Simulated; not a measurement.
# Co, a composed functional: a self-consistent calculation at fixed positions

Program: an electronic-structure code (development build), plane waves with its own PAW datasets. The system is an isolated atom, molecule or cluster in a periodic box.

## Input

Lengths are in Å, energies in eV and positions fractional. Keys for the starting density, mixing and convergence are left out.

```yaml
crystal:
  lattice:
    - [7.554198, 0.0, 0.0]
    - [0.0, 7.554198, 0.0]
    - [0.0, 0.0, 7.554198]
  atoms:
    - { symbol: Co, position: [0.5, 0.5, 0.5], spin: 3.0 }
kpoints:
  mp_grid: { grid: [1, 1, 1], shift: [0, 0, 0] }
magnetization:
  spin_polarized: true
scf:
  occupations: { method: gaussian, width: 0.0744 }
hamiltonian:
  pseudopotentials: { kind: paw }
  xc:
    exchange: hjs_pbesol
    correlation: pbesol
    exx: { coeff: 0.34, omega: 0.178 }
basis:
  ecutwfc: 420
```

## Result

- Free energy: -5100.4319 eV per cell, -5100.4319 eV per atom (its zero depends on the PAW datasets)
- Energy extrapolated to zero smearing: -5100.4319 eV per cell
- Valence electrons: 17
- k-points at the start of the run: 1
- Spin: collinear
- Total spin moment of the cell: about 3.0 μB

Electrons near each atom are the smooth valence density's integral over a sphere (radii in Å: Co 1.39). The spheres may overlap, only waves up to 11 Å⁻¹ are summed, and the values aren't ionic charges. The spin moments are the program's own, from other spheres that don't overlap.

| Atom | Electrons | Spin moment, μB |
|---|---|---|
| Co 1 | 15.55 | 3.01 |

Long-wave Fourier components of the smooth valence density, as its integral over the cell times exp(-iG·r), in electrons:

| h k l | d, Å | Re | Im |
|---|---|---|---|
| 0 0 1 | 7.554 | -15.9 | 0.00 |
| 0 1 0 | 7.554 | -15.9 | 0.00 |
| 1 0 0 | 7.554 | -15.9 | 0.00 |
| 0 1 1 | 5.342 | 15.0 | 0.00 |
| 0 1 -1 | 5.342 | 15.0 | 0.00 |
| 1 0 1 | 5.342 | 15.0 | 0.00 |
| 1 0 -1 | 5.342 | 15.0 | 0.00 |
| 1 1 0 | 5.342 | 15.0 | 0.00 |
| 1 -1 0 | 5.342 | 15.0 | 0.00 |
| 1 1 1 | 4.361 | -14.3 | 0.00 |
| 1 1 -1 | 4.361 | -14.3 | 0.00 |
| 1 -1 1 | 4.361 | -14.3 | 0.00 |
| 1 -1 -1 | 4.361 | -14.3 | 0.00 |
| 0 0 2 | 3.777 | 13.7 | 0.00 |

This state isn't known to be the ground state.
